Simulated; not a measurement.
# Y2Mn2F6, PBE: a self-consistent calculation at fixed positions

Program: an electronic-structure code (development build), plane waves with its own PAW datasets. The cell is a known structure type with other elements put in, at an estimated volume. It was generated, and needn't be a real material.

## Input

Lengths are in Å, energies in eV and positions fractional. Keys for the starting density, mixing and convergence are left out.

```yaml
crystal:
  lattice:
    - [3.748461, 0.0, 0.0]
    - [1.874225, 3.246265, 0.0]
    - [0.0, 0.0, 11.723654]
  atoms:
    - { symbol: "Y", position: [0.0, 0.0, 0.0] }
    - { symbol: "Y", position: [0.0, 0.0, 0.5] }
    - { symbol: Mn, position: [0.66666, 0.66667, 0.25], spin: 4.5 }
    - { symbol: Mn, position: [0.33333, 0.33333, 0.75], spin: 4.5 }
    - { symbol: F, position: [0.0, 0.0, 0.25] }
    - { symbol: F, position: [0.0, 0.0, 0.75] }
    - { symbol: F, position: [0.66666, 0.66667, 0.08707] }
    - { symbol: F, position: [0.33333, 0.33333, 0.58707] }
    - { symbol: F, position: [0.66666, 0.66667, 0.41293] }
    - { symbol: F, position: [0.33333, 0.33334, 0.91293] }
kpoints:
  mp_grid: { grid: [6, 6, 2], shift: [0.0, 0.0, 0.5] }
magnetization:
  spin_polarized: true
scf:
  occupations: { method: cold, width: 0.0134 }
hamiltonian:
  pseudopotentials: { kind: paw }
  xc: pbe
basis:
  ecutwfc: 420
```

## Result

- Free energy: -20349.2951 eV per cell, -2034.9295 eV per atom (its zero depends on the PAW datasets)
- Energy extrapolated to zero smearing: -20349.2949 eV per cell
- Valence electrons: 94
- k-points at the start of the run: 7
- Spin: collinear
- Total spin moment of the cell: about 6.5 μB

Electrons near each atom are the smooth valence density's integral over a sphere (radii in Å: Y 1.40, Mn 1.40, F 0.96). The spheres may overlap, only waves up to 11 Å⁻¹ are summed, and the values aren't ionic charges. The spin moments are the program's own, from other spheres that don't overlap.

| Atom | Electrons | Spin moment, μB |
|---|---|---|
| Y 1 | 8.88 | -0.30 |
| Y 2 | 8.88 | -0.30 |
| Mn 3 | 14.54 | 3.59 |
| Mn 4 | 14.54 | 3.59 |
| F 5 | 6.71 | 0.07 |
| F 6 | 6.71 | 0.07 |
| F 7 | 6.78 | -0.02 |
| F 8 | 6.78 | -0.02 |
| F 9 | 6.78 | -0.02 |
| F 10 | 6.78 | -0.02 |

Long-wave Fourier components of the smooth valence density, as its integral over the cell times exp(-iG·r), in electrons:

| h k l | d, Å | Re | Im |
|---|---|---|---|
| 0 0 2 | 5.862 | -10.7 | 0.00 |
| 1 0 0 | 3.246 | 0.47 | 0.00 |
| 1 1 0 | 3.246 | 0.47 | 0.00 |
| 0 1 0 | 3.246 | 0.47 | 0.00 |
| 1 0 1 | 3.128 | 28.2 | 0.00 |
| 1 0 -1 | 3.128 | -28.2 | 0.00 |
| 1 1 1 | 3.128 | -28.2 | 0.00 |
| 1 1 -1 | 3.128 | 28.2 | 0.00 |
| 0 1 1 | 3.128 | 28.2 | 0.00 |
| 0 1 -1 | 3.128 | -28.2 | 0.00 |
| 0 0 4 | 2.931 | 29.2 | 0.00 |
| 1 0 2 | 2.840 | 4.51 | 0.00 |
| 1 0 -2 | 2.840 | 4.51 | 0.00 |
| 1 1 2 | 2.840 | 4.51 | 0.00 |

This state isn't known to be the ground state.
